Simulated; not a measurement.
# Sn4PO3, PBE: a self-consistent calculation at fixed positions

Program: an electronic-structure code (development build), plane waves with its own PAW datasets. The cell is a crystal's, with a point defect. It was generated, and needn't be a real material.

## Input

Lengths are in Å, energies in eV and positions fractional. Keys for the starting density, mixing and convergence are left out.

```yaml
crystal:
  lattice:
    - [2.503283, 2.85367, -0.010761]
    - [2.519524, -2.867867, -0.007328]
    - [0.04023, 0.006674, -11.111519]
  atoms:
    - { symbol: Sn, position: [0.024994, 0.996678, 0.009425] }
    - { symbol: Sn, position: [0.023961, 0.005286, 0.493439] }
    - { symbol: Sn, position: [0.473885, 0.544205, 0.741442] }
    - { symbol: Sn, position: [0.542086, 0.461402, 0.233765] }
    - { symbol: P, position: [0.393829, 0.923784, 0.620097] }
    - { symbol: O, position: [0.549377, 0.100565, 0.132531] }
    - { symbol: O, position: [0.125765, 0.594215, 0.615749] }
    - { symbol: O, position: [0.890338, 0.487856, 0.13123] }
kpoints:
  mp_grid: { grid: [5, 5, 2], shift: [0.5, 0.5, 0.5] }
magnetization:
  spin_polarized: false
scf:
  occupations: { method: fermi_dirac }
  lower_state_search: "off"
hamiltonian:
  pseudopotentials: { kind: paw }
  xc: pbe
basis:
  ecutwfc: 420
```

## Result

- Free energy: -26541.3891 eV per cell, -3317.6736 eV per atom (its zero depends on the PAW datasets)
- Energy extrapolated to zero smearing: -26541.3505 eV per cell
- Valence electrons: 79
- k-points at the start of the run: 25
- Spin: not polarised

Electrons near each atom are the smooth valence density's integral over a sphere (radii in Å: Sn 1.40, P 1.39, O 0.95). The spheres may overlap, only waves up to 11 Å⁻¹ are summed, and the values aren't ionic charges.

| Atom | Electrons |
|---|---|
| Sn 1 | 12.01 |
| Sn 2 | 12.62 |
| Sn 3 | 12.81 |
| Sn 4 | 13.33 |
| P 5 | 7.21 |
| O 6 | 5.80 |
| O 7 | 6.06 |
| O 8 | 5.85 |

Long-wave Fourier components of the smooth valence density, as its integral over the cell times exp(-iG·r), in electrons:

| h k l | d, Å | Re | Im |
|---|---|---|---|
| 0 0 1 | 11.111 | 0.80 | -2.89 |
| 0 0 2 | 5.556 | -0.01 | -24.0 |
| 0 1 0 | 3.785 | -1.97 | 0.87 |
| 1 0 0 | 3.764 | 0.55 | -2.45 |
| 0 0 3 | 3.704 | -4.81 | -3.22 |
| 0 1 1 | 3.588 | -9.45 | -6.20 |
| 0 1 -1 | 3.578 | 9.77 | -3.54 |
| 1 0 1 | 3.572 | 8.33 | 7.40 |
| 1 0 -1 | 3.558 | -12.5 | 6.60 |
| 0 1 2 | 3.135 | 32.9 | 5.12 |
| 1 0 2 | 3.125 | 33.4 | -2.65 |
| 0 1 -2 | 3.122 | 32.2 | -4.85 |
| 1 0 -2 | 3.107 | 32.9 | -5.42 |
| 1 -1 0 | 2.861 | 15.8 | -6.11 |

This state isn't known to be the ground state.
